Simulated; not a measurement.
# Hg2Er2, PBE: a self-consistent calculation at fixed positions

Program: an electronic-structure code (development build), plane waves with its own PAW datasets. The cell is strained, with displaced atoms. It was generated, and needn't be a real material.

## Input

Lengths are in Å, energies in eV and positions fractional. Keys for the starting density, mixing and convergence are left out.

```yaml
crystal:
  lattice:
    - [7.35364, 0.061627, 0.098105]
    - [0.030814, 3.690309, 0.098584]
    - [0.049052, 0.098584, 3.646456]
  atoms:
    - { symbol: Hg, position: [0.248349, 0.455675, 0.48326] }
    - { symbol: Hg, position: [0.751862, 0.511579, 0.507189] }
    - { symbol: Er, position: [0.008316, 0.00541, 0.977937] }
    - { symbol: Er, position: [0.503194, 0.998175, 0.013019] }
kpoints:
  mp_grid: { grid: [3, 5, 5], shift: [0.5, 0.5, 0.0] }
magnetization:
  spin_polarized: false
scf:
  occupations: { method: fermi_dirac }
  lower_state_search: "off"
hamiltonian:
  pseudopotentials: { kind: paw }
  xc: pbe
basis:
  ecutwfc: 420
```

## Result

- Free energy: -51801.3317 eV per cell, -12950.3329 eV per atom (its zero depends on the PAW datasets)
- Energy extrapolated to zero smearing: -51800.7806 eV per cell
- Valence electrons: 84
- k-points at the start of the run: 38
- Spin: not polarised

Electrons near each atom are the smooth valence density's integral over a sphere (radii in Å: Hg 1.40, Er 1.40). The spheres may overlap, only waves up to 11 Å⁻¹ are summed, and the values aren't ionic charges.

| Atom | Electrons |
|---|---|
| Hg 1 | 18.72 |
| Hg 2 | 18.70 |
| Er 3 | 20.02 |
| Er 4 | 20.02 |

Long-wave Fourier components of the smooth valence density, as the integral over the cell of the density times exp(-iG·r), in electrons:

| h k l | d, Å | Re | Im |
|---|---|---|---|
| 1 0 0 | 7.351 | 0.38 | -0.65 |
| 0 1 0 | 3.686 | 4.26 | -3.32 |
| 2 0 0 | 3.675 | 3.57 | -2.33 |
| 0 0 1 | 3.642 | 3.56 | 0.06 |
| 1 1 0 | 3.316 | -5.06 | -1.72 |
| 1 0 1 | 3.298 | -2.30 | 2.83 |
| 1 -1 0 | 3.275 | 4.39 | -0.26 |
| 1 0 -1 | 3.230 | 1.46 | -3.88 |
| 0 1 1 | 2.663 | 48.1 | 3.32 |
| 2 1 0 | 2.623 | 47.8 | -0.02 |
| 2 0 1 | 2.621 | 48.2 | -0.54 |
| 2 -1 0 | 2.583 | 47.4 | -3.82 |
| 2 0 -1 | 2.554 | 46.9 | -3.25 |
| 1 1 1 | 2.528 | 5.45 | 2.57 |

This state isn't known to be the ground state. Spin polarisation was switched off, and a magnetic state may lie much lower.
